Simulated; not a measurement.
# Au2Ba2Sb2, a composed functional: a self-consistent calculation at fixed positions

Program: an electronic-structure code (development build), plane waves with its own PAW datasets. The cell is strained, with displaced atoms. It was generated, and needn't be a real material.

## Input

Lengths are in Å, energies in eV and positions fractional. Keys for the starting density, mixing and convergence are left out.

```yaml
crystal:
  lattice:
    - [4.809925, 0.029426, 0.016826]
    - [-2.379479, 4.118876, -0.010963]
    - [0.032965, -0.005769, 9.343311]
  atoms:
    - { symbol: Au, position: [0.001996, 0.998471, 0.004558] }
    - { symbol: Au, position: [0.016356, 0.990477, 0.503239] }
    - { symbol: Ba, position: [0.326645, 0.664062, 0.243535] }
    - { symbol: Ba, position: [0.673409, 0.325475, 0.752568] }
    - { symbol: Sb, position: [0.331627, 0.682103, 0.757059] }
    - { symbol: Sb, position: [0.665329, 0.344987, 0.247571] }
kpoints:
  mp_grid: { grid: [4, 4, 2], shift: [0.5, 0.5, 0.0] }
magnetization:
  spin_polarized: false
scf:
  occupations: { method: fermi_dirac, width: 0.1241 }
  lower_state_search: "off"
hamiltonian:
  pseudopotentials: { kind: paw }
  xc: { exchange: pbe, correlation: none }
basis:
  ecutwfc: 420
```

## Result

- Free energy: -50582.4127 eV per cell, -8430.4021 eV per atom (its zero depends on the PAW datasets)
- Energy extrapolated to zero smearing: -50582.3330 eV per cell
- Valence electrons: 88
- k-points at the start of the run: 16
- Spin: not polarised

Electrons near each atom are the smooth valence density's integral over a sphere (radii in Å: Au 1.40, Ba 1.40, Sb 1.40). The spheres may overlap, only waves up to 11 Å⁻¹ are summed, and the values aren't ionic charges.

| Atom | Electrons |
|---|---|
| Au 1 | 17.69 |
| Au 2 | 17.68 |
| Ba 3 | 7.64 |
| Ba 4 | 7.64 |
| Sb 5 | 13.34 |
| Sb 6 | 13.33 |

Long-wave Fourier components of the smooth valence density, as the integral over the cell of the density times exp(-iG·r), in electrons:

| h k l | d, Å | Re | Im |
|---|---|---|---|
| 0 0 1 | 9.343 | 1.33 | -0.16 |
| 0 0 2 | 4.672 | -4.94 | -1.13 |
| 1 0 0 | 4.180 | 13.2 | -1.80 |
| 1 -1 0 | 4.135 | 11.9 | -3.57 |
| 0 1 0 | 4.133 | 13.2 | 1.77 |
| 1 0 1 | 3.823 | 9.30 | 0.95 |
| 1 0 -1 | 3.808 | -10.0 | 0.82 |
| 1 -1 1 | 3.791 | -10.2 | 0.20 |
| 0 1 -1 | 3.782 | 9.43 | -2.04 |
| 0 1 1 | 3.778 | -10.2 | 1.42 |
| 1 -1 -1 | 3.772 | 9.56 | 4.36 |
| 1 0 2 | 3.123 | 37.3 | -2.71 |
| 0 0 3 | 3.114 | -2.32 | -0.24 |
| 1 -1 2 | 3.107 | 36.6 | -2.90 |

This state isn't known to be the ground state.
